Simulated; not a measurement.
# Ni2Sc2Ca, r2SCAN +U: a self-consistent calculation at fixed positions

Program: an electronic-structure code (development build), plane waves with its own PAW datasets. The cell is a known structure type with other elements put in, then strained and with its atoms displaced. It was generated, and needn't be a real material.

## Input

Lengths are in Å, energies in eV and positions fractional. Keys for the starting density, mixing and convergence are left out.

```yaml
crystal:
  lattice:
    - [0.00509, 4.165626, 0.003191]
    - [4.166664, 0.00509, -0.005619]
    - [2.092693, 2.081488, -5.064932]
  atoms:
    - { symbol: Ni, position: [0.253072, 0.759146, 0.495072] }
    - { symbol: Ni, position: [0.751393, 0.25081, 0.501894] }
    - { symbol: Sc, position: [0.354137, 0.372603, 0.257977] }
    - { symbol: Sc, position: [0.620509, 0.632891, 0.745004] }
    - { symbol: Ca, position: [0.007266, 0.014346, 0.996319] }
kpoints:
  mp_grid: { grid: [5, 5, 4], shift: [0.0, 0.5, 0.5] }
magnetization:
  spin_polarized: false
scf:
  occupations: { method: fermi_dirac }
  lower_state_search: "off"
hamiltonian:
  pseudopotentials: { kind: paw }
  xc: r2scan
  hubbard:
    projectors: all-electron-ortho-atomic
    sites: [{ species: Ni, l: d, u_eff: 2.38 }]
basis:
  ecutwfc: 500
```

## Result

- Free energy: -17789.8737 eV per cell, -3557.9747 eV per atom (its zero depends on the PAW datasets)
- Energy extrapolated to zero smearing: -17789.7797 eV per cell
- Valence electrons: 68
- k-points at the start of the run: 50
- Spin: not polarised

Electrons near each atom are the smooth valence density's integral over a sphere (radii in Å: Ni 1.38, Sc 1.40, Ca 1.40). The spheres may overlap, only waves up to 11 Å⁻¹ are summed, and the values aren't ionic charges.

| Atom | Electrons |
|---|---|
| Ni 1 | 17.88 |
| Ni 2 | 17.88 |
| Sc 3 | 9.99 |
| Sc 4 | 9.98 |
| Ca 5 | 8.53 |

Eigenvalues of the Hubbard occupation matrices (for one spin):

- Ni 1 3d: 0.84 0.88 0.92 0.93 0.93
- Ni 2 3d: 0.84 0.88 0.92 0.93 0.93

Long-wave Fourier components of the smooth valence density, as its integral over the cell times exp(-iG·r), in electrons:

| h k l | d, Å | Re | Im |
|---|---|---|---|
| 0 0 1 | 5.064 | -25.5 | -0.12 |
| 0 1 1 | 3.857 | -4.02 | -0.17 |
| 1 0 0 | 3.854 | -3.52 | -1.11 |
| 1 0 1 | 3.850 | -4.53 | -0.90 |
| 0 1 0 | 3.850 | -2.82 | -0.45 |
| 1 1 1 | 2.950 | -9.37 | 1.04 |
| 1 -1 0 | 2.942 | -9.38 | 0.98 |
| 0 1 2 | 2.626 | 12.9 | -0.52 |
| 1 0 -1 | 2.625 | 14.3 | 0.40 |
| 1 0 2 | 2.621 | 14.1 | 0.49 |
| 0 1 -1 | 2.619 | 12.2 | -0.58 |
| 1 1 2 | 2.550 | 29.7 | -1.08 |
| 1 1 0 | 2.548 | 28.7 | -1.83 |
| 1 -1 -1 | 2.547 | 29.0 | 0.22 |

This state isn't known to be the ground state.
